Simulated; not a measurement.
# NaBa2ReO6, PBE: a self-consistent calculation at fixed positions

Program: an electronic-structure code (development build), plane waves with its own PAW datasets. The cell matches entry 1530581 of the Crystallography Open Database, at 1.020 times its volume per atom.

## Input

Lengths are in Å, energies in eV and positions fractional. Keys for the starting density, mixing and convergence are left out.

```yaml
crystal:
  lattice:
    - [0.0, 4.16636, 4.16636]
    - [4.16636, 0.0, 4.16636]
    - [4.16636, 4.16636, 0.0]
  atoms:
    - { symbol: Na, position: [0.5, 0.5, 0.5] }
    - { symbol: Ba, position: [0.25, 0.25, 0.25] }
    - { symbol: Ba, position: [0.75, 0.75, 0.75] }
    - { symbol: Re, position: [0.0, 0.0, 0.0] }
    - { symbol: O, position: [0.776, 0.224, 0.224] }
    - { symbol: O, position: [0.224, 0.776, 0.224] }
    - { symbol: O, position: [0.224, 0.776, 0.776] }
    - { symbol: O, position: [0.776, 0.224, 0.776] }
    - { symbol: O, position: [0.224, 0.224, 0.776] }
    - { symbol: O, position: [0.776, 0.776, 0.224] }
kpoints:
  mp_grid: { grid: [4, 4, 4], shift: [0.0, 0.0, 0.0] }
magnetization:
  spin_polarized: false
scf:
  occupations: { method: gaussian, width: 0.0768 }
  lower_state_search: "off"
hamiltonian:
  pseudopotentials: { kind: paw }
  xc: pbe
basis:
  ecutwfc: 420
```

## Result

- Free energy: -27666.5079 eV per cell, -2766.6508 eV per atom (its zero depends on the PAW datasets)
- Energy extrapolated to zero smearing: -27666.5079 eV per cell
- Valence electrons: 80
- k-points at the start of the run: 8
- Spin: not polarised

Electrons near each atom are the smooth valence density's integral over a sphere (radii in Å: Na 1.40, Ba 1.40, Re 1.40, O 0.95). The spheres may overlap, only waves up to 11 Å⁻¹ are summed, and the values aren't ionic charges.

| Atom | Electrons |
|---|---|
| Na 1 | 8.59 |
| Ba 2 | 7.35 |
| Ba 3 | 7.35 |
| Re 4 | 15.23 |
| O 5 | 5.74 |
| O 6 | 5.74 |
| O 7 | 5.74 |
| O 8 | 5.74 |
| O 9 | 5.74 |
| O 10 | 5.74 |

Long-wave Fourier components of the smooth valence density, as its integral over the cell times exp(-iG·r), in electrons:

| h k l | d, Å | Re | Im |
|---|---|---|---|
| 0 0 1 | 4.811 | 8.77 | 0.00 |
| 0 1 0 | 4.811 | 8.77 | 0.00 |
| 1 0 0 | 4.811 | 8.77 | 0.00 |
| 1 1 1 | 4.811 | 8.77 | 0.00 |
| 0 1 1 | 4.166 | 18.1 | 0.00 |
| 1 0 1 | 4.166 | 18.1 | 0.00 |
| 1 1 0 | 4.166 | 18.1 | 0.00 |
| 0 1 -1 | 2.946 | 13.0 | 0.00 |
| 1 0 -1 | 2.946 | 13.0 | 0.00 |
| 1 1 2 | 2.946 | 13.0 | 0.00 |
| 1 2 1 | 2.946 | 13.0 | 0.00 |
| 1 -1 0 | 2.946 | 13.0 | 0.00 |
| 2 1 1 | 2.946 | 13.0 | 0.00 |
| 0 1 2 | 2.512 | -0.87 | 0.00 |

This state isn't known to be the ground state.
